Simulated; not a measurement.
# Se6Gd2Ba2Au2, a composed functional +U: a self-consistent calculation at fixed positions

Program: an electronic-structure code (development build), plane waves with its own PAW datasets. The cell is strained, with displaced atoms. It was generated, and needn't be a real material.

## Input

Lengths are in Å, energies in eV and positions fractional. Keys for the starting density, mixing and convergence are left out.

```yaml
crystal:
  lattice:
    - [4.290134, 0.076961, -0.152792]
    - [2.016834, -6.993768, -0.001066]
    - [0.386586, 0.11439, -11.160601]
  atoms:
    - { symbol: Se, position: [0.309375, 0.299739, 0.946374] }
    - { symbol: Se, position: [0.726482, 0.746575, 0.451262] }
    - { symbol: Se, position: [0.646268, 0.717876, 0.057398] }
    - { symbol: Se, position: [0.454096, 0.267789, 0.55976] }
    - { symbol: Gd, position: [0.024651, 0.02745, 0.019134] }
    - { symbol: Gd, position: [0.053953, 0.978532, 0.506947] }
    - { symbol: Ba, position: [0.768639, 0.463378, 0.721197] }
    - { symbol: Ba, position: [0.273451, 0.510603, 0.266123] }
    - { symbol: Se, position: [0.087434, 0.871526, 0.737056] }
    - { symbol: Se, position: [0.947579, 0.104578, 0.264024] }
    - { symbol: Au, position: [0.385732, 0.089048, 0.764999] }
    - { symbol: Au, position: [0.48122, 0.928407, 0.249828] }
kpoints:
  mp_grid: { grid: [4, 3, 2], shift: [0.5, 0.0, 0.5] }
magnetization:
  spin_polarized: false
scf:
  occupations: { method: fermi_dirac }
hamiltonian:
  pseudopotentials: { kind: paw }
  xc: { exchange: b88, correlation: none }
  hubbard:
    projectors: all-electron-ortho-atomic
    sites: [{ species: Gd, l: f, u_eff: 2.6 }]
basis:
  ecutwfc: 420
```

## Result

- Free energy: -89028.6930 eV per cell, -7419.0578 eV per atom (its zero depends on the PAW datasets)
- Energy extrapolated to zero smearing: -89028.5608 eV per cell
- Valence electrons: 190
- k-points at the start of the run: 12
- Spin: not polarised

Electrons near each atom are the smooth valence density's integral over a sphere (radii in Å: Se 1.40, Gd 1.40, Ba 1.40, Au 1.40). The spheres may overlap, only waves up to 11 Å⁻¹ are summed, and the values aren't ionic charges.

| Atom | Electrons |
|---|---|
| Se 1 | 15.14 |
| Se 2 | 15.20 |
| Se 3 | 15.02 |
| Se 4 | 15.16 |
| Gd 5 | 15.83 |
| Gd 6 | 15.95 |
| Ba 7 | 7.37 |
| Ba 8 | 7.33 |
| Se 9 | 15.27 |
| Se 10 | 15.36 |
| Au 11 | 18.03 |
| Au 12 | 18.04 |

Eigenvalues of the Hubbard occupation matrices (for one spin):

- Gd 5 4f: 0.01 0.01 0.01 0.79 0.98 0.99 1.00
- Gd 6 4f: 0.01 0.01 0.02 0.73 0.99 0.99 1.00

Long-wave Fourier components of the smooth valence density, as its integral over the cell times exp(-iG·r), in electrons:

| h k l | d, Å | Re | Im |
|---|---|---|---|
| 0 0 1 | 11.138 | -3.60 | -0.75 |
| 0 1 0 | 7.028 | 58.5 | -1.30 |
| 0 1 -1 | 5.995 | -21.5 | -1.17 |
| 0 1 1 | 5.893 | 13.9 | -9.57 |
| 0 0 2 | 5.569 | -0.29 | -4.76 |
| 0 1 -2 | 4.406 | -18.2 | 2.08 |
| 0 1 2 | 4.325 | -11.5 | 0.57 |
| 1 0 0 | 4.135 | -3.92 | -12.8 |
| 1 1 0 | 4.055 | -8.47 | -8.84 |
| 1 0 1 | 3.972 | 19.9 | -9.32 |
| 1 1 1 | 3.887 | -21.6 | -12.6 |
| 1 0 -1 | 3.788 | -21.7 | -8.89 |
| 1 1 -1 | 3.739 | 7.51 | -11.5 |
| 0 0 3 | 3.713 | 5.01 | -0.95 |

This state isn't known to be the ground state.
